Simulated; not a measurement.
# K4Sn2Ga4, PBE: a self-consistent calculation at fixed positions

Program: an electronic-structure code (development build), plane waves with its own PAW datasets. The cell is a known structure type with other elements put in, at an estimated volume. It was generated, and needn't be a real material.

## Input

Lengths are in Å, energies in eV and positions fractional. Keys for the starting density, mixing and convergence are left out.

```yaml
crystal:
  lattice:
    - [0.0, 0.0, 6.749144]
    - [6.792894, -3.62346, 3.374572]
    - [6.792894, 3.62346, -3.374572]
  atoms:
    - { symbol: K, position: [0.3417, 0.0125, 0.6959] }
    - { symbol: K, position: [0.6583, 0.9875, 0.3041] }
    - { symbol: K, position: [0.1583, 0.6959, 0.0125] }
    - { symbol: K, position: [0.8417, 0.3041, 0.9875] }
    - { symbol: Sn, position: [0.25, 0.5, 0.5] }
    - { symbol: Sn, position: [0.75, 0.5, 0.5] }
    - { symbol: Ga, position: [0.3189, 0.7838, 0.4216] }
    - { symbol: Ga, position: [0.6811, 0.2162, 0.5784] }
    - { symbol: Ga, position: [0.1811, 0.4216, 0.7838] }
    - { symbol: Ga, position: [0.8189, 0.5784, 0.2162] }
kpoints:
  mp_grid: { grid: [4, 3, 3], shift: [0.0, 0.0, 0.0] }
magnetization:
  spin_polarized: false
scf:
  occupations: { method: fermi_dirac, width: 0.1227 }
  lower_state_search: "off"
hamiltonian:
  pseudopotentials: { kind: paw }
  xc: pbe
basis:
  ecutwfc: 420
```

## Result

- Free energy: -33330.5401 eV per cell, -3333.0540 eV per atom (its zero depends on the PAW datasets)
- Energy extrapolated to zero smearing: -33330.3703 eV per cell
- Valence electrons: 116
- k-points at the start of the run: 14
- Spin: not polarised

Electrons near each atom are the smooth valence density's integral over a sphere (radii in Å: K 1.40, Sn 1.40, Ga 1.40). The spheres may overlap, only waves up to 11 Å⁻¹ are summed, and the values aren't ionic charges.

| Atom | Electrons |
|---|---|
| K 1 | 7.85 |
| K 2 | 7.85 |
| K 3 | 7.85 |
| K 4 | 7.85 |
| Sn 5 | 12.57 |
| Sn 6 | 12.57 |
| Ga 7 | 12.01 |
| Ga 8 | 12.01 |
| Ga 9 | 12.01 |
| Ga 10 | 12.01 |

Long-wave Fourier components of the smooth valence density, as its integral over the cell times exp(-iG·r), in electrons:

| h k l | d, Å | Re | Im |
|---|---|---|---|
| 0 1 1 | 6.793 | 30.0 | 0.00 |
| 0 0 1 | 6.394 | -30.2 | 0.00 |
| 0 1 0 | 6.394 | -30.2 | 0.00 |
| 1 1 1 | 3.995 | -16.3 | 0.00 |
| 1 0 -2 | 3.995 | -16.3 | 0.00 |
| 1 2 0 | 3.995 | 16.3 | 0.00 |
| 1 -1 -1 | 3.995 | 16.3 | 0.00 |
| 0 1 2 | 3.840 | -25.7 | 0.00 |
| 0 2 1 | 3.840 | -25.7 | 0.00 |
| 0 1 -1 | 3.623 | -16.7 | 0.00 |
| 0 2 2 | 3.396 | -34.1 | 0.00 |
| 2 1 -1 | 3.375 | 42.8 | 0.00 |
| 0 0 2 | 3.197 | 12.7 | 0.00 |
| 0 2 0 | 3.197 | 12.7 | 0.00 |

This state isn't known to be the ground state.
